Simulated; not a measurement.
# Pt6Eu2P2, r2SCAN: a self-consistent calculation at fixed positions

Program: an electronic-structure code (development build), plane waves with its own PAW datasets. The cell is a slab in vacuum. It was generated, and needn't be a real material.

## Input

Lengths are in Å, energies in eV and positions fractional. Keys for the starting density, mixing and convergence are left out.

```yaml
crystal:
  lattice:
    - [5.722208, 0.0, 0.0]
    - [0.091467, -5.74738, 0.0]
    - [0.0, 0.0, 21.26910595]
  atoms:
    - { symbol: Pt, position: [0.500275, 0.004483, 0.51443633] }
    - { symbol: Pt, position: [0.992138, 0.477236, 0.43630153] }
    - { symbol: Pt, position: [0.224775, 0.231118, 0.59888359] }
    - { symbol: Pt, position: [0.747749, 0.240134, 0.59515616] }
    - { symbol: Pt, position: [0.729128, 0.754418, 0.60035932] }
    - { symbol: Pt, position: [0.214587, 0.732495, 0.5993032] }
    - { symbol: Eu, position: [0.992918, 0.003568, 0.47708106] }
    - { symbol: Eu, position: [0.496111, 0.484088, 0.47569457] }
    - { symbol: P, position: [0.498136, 0.998031, 0.39964068] }
    - { symbol: P, position: [0.983105, 0.502459, 0.54048521] }
kpoints:
  mp_grid: { grid: [3, 3, 1], shift: [0.0, 0.5, 0.0] }
magnetization:
  spin_polarized: false
scf:
  occupations: { method: methfessel_paxton, width: 0.0973 }
hamiltonian:
  pseudopotentials: { kind: paw }
  xc: r2scan
efield:
  axis: 3
  dipole_correction: true
basis:
  ecutwfc: 500
```

## Result

- Free energy: -94287.2223 eV per cell, -9428.7222 eV per atom (its zero depends on the PAW datasets)
- Energy extrapolated to zero smearing: -94287.2240 eV per cell
- Valence electrons: 152
- k-points at the start of the run: 5
- Spin: not polarised

Electrons near each atom are the smooth valence density's integral over a sphere (radii in Å: Pt 1.40, Eu 1.40, P 1.39). The spheres may overlap, only waves up to 11 Å⁻¹ are summed, and the values aren't ionic charges.

| Atom | Electrons |
|---|---|
| Pt 1 | 17.19 |
| Pt 2 | 17.12 |
| Pt 3 | 16.92 |
| Pt 4 | 17.00 |
| Pt 5 | 16.92 |
| Pt 6 | 16.96 |
| Eu 7 | 14.68 |
| Eu 8 | 14.67 |
| P 9 | 4.21 |
| P 10 | 5.45 |

Long-wave Fourier components of the smooth valence density, as its integral over the cell times exp(-iG·r), in electrons:

| h k l | d, Å | Re | Im |
|---|---|---|---|
| 0 0 1 | 21.269 | -134 | 29.4 |
| 0 0 2 | 10.635 | 87.5 | -44.3 |
| 0 0 3 | 7.090 | -31.9 | 38.0 |
| 0 1 0 | 5.747 | 2.03 | -4.26 |
| 1 0 0 | 5.721 | 3.33 | 1.87 |
| 0 1 1 | 5.548 | -3.78 | 9.40 |
| 0 1 -1 | 5.548 | -0.72 | -0.70 |
| 1 0 1 | 5.525 | -1.97 | -3.80 |
| 1 0 -1 | 5.525 | -2.30 | 0.12 |
| 0 0 4 | 5.317 | -12.1 | -13.6 |
| 0 1 2 | 5.056 | 5.48 | -14.1 |
| 0 1 -2 | 5.056 | 0.82 | 5.27 |
| 1 0 2 | 5.039 | -1.39 | 6.41 |
| 1 0 -2 | 5.039 | -1.06 | -3.01 |

This state isn't known to be the ground state.
